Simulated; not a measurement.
# H2Be, a composed functional: a self-consistent calculation at fixed positions

Program: an electronic-structure code (development build), plane waves with its own PAW datasets. The cell is a known structure type with other elements put in, at an estimated volume. It was generated, and needn't be a real material.

## Input

Lengths are in Å, energies in eV and positions fractional. Keys for the starting density, mixing and convergence are left out.

```yaml
crystal:
  lattice:
    - [0.0, 1.813099, 1.813099]
    - [1.813099, 0.0, 1.813099]
    - [1.813099, 1.813099, 0.0]
  atoms:
    - { symbol: H, position: [0.25, 0.25, 0.25] }
    - { symbol: H, position: [0.75, 0.75, 0.75] }
    - { symbol: Be, position: [0.0, 0.0, 0.0] }
kpoints:
  mp_grid: { grid: [8, 8, 8], shift: [0.0, 0.0, 0.0] }
magnetization:
  spin_polarized: false
scf:
  occupations: { method: fermi_dirac }
  lower_state_search: "off"
hamiltonian:
  pseudopotentials: { kind: paw }
  xc:
    exchange: { pbe: { weight: 1.0, kappa: 0.529, mu: 0.2774 } }
    correlation: { pbe: { weight: 1.0, beta: 0.0813 } }
basis:
  ecutwfc: 420
```

## Result

- Free energy: -123.0734 eV per cell, -41.0245 eV per atom (its zero depends on the PAW datasets)
- Energy extrapolated to zero smearing: -123.0690 eV per cell
- Valence electrons: 4
- k-points at the start of the run: 29
- Spin: not polarised

Electrons near each atom are the smooth valence density's integral over a sphere (radii in Å: H 0.66, Be 1.31). The spheres may overlap, only waves up to 11 Å⁻¹ are summed, and the values aren't ionic charges.

| Atom | Electrons |
|---|---|
| H 1 | 0.80 |
| H 2 | 0.80 |
| Be 3 | 2.97 |

Long-wave Fourier components of the smooth valence density, as its integral over the cell times exp(-iG·r), in electrons:

| h k l | d, Å | Re | Im |
|---|---|---|---|
| 0 1 0 | 2.094 | 0.10 | 0.00 |
| 1 0 0 | 2.094 | 0.10 | 0.00 |
| 1 1 1 | 2.094 | 0.10 | 0.00 |
| 0 0 1 | 2.094 | 0.10 | 0.00 |
| 1 1 0 | 1.813 | -0.86 | 0.00 |
| 0 1 1 | 1.813 | -0.86 | 0.00 |
| 1 0 1 | 1.813 | -0.86 | 0.00 |
| 0 1 -1 | 1.282 | 0.35 | 0.00 |
| 1 0 -1 | 1.282 | 0.35 | 0.00 |
| 1 2 1 | 1.282 | 0.35 | 0.00 |
| 1 -1 0 | 1.282 | 0.35 | 0.00 |
| 2 1 1 | 1.282 | 0.35 | 0.00 |
| 1 1 2 | 1.282 | 0.35 | 0.00 |
| 1 2 0 | 1.093 | -0.04 | 0.00 |

This state isn't known to be the ground state.
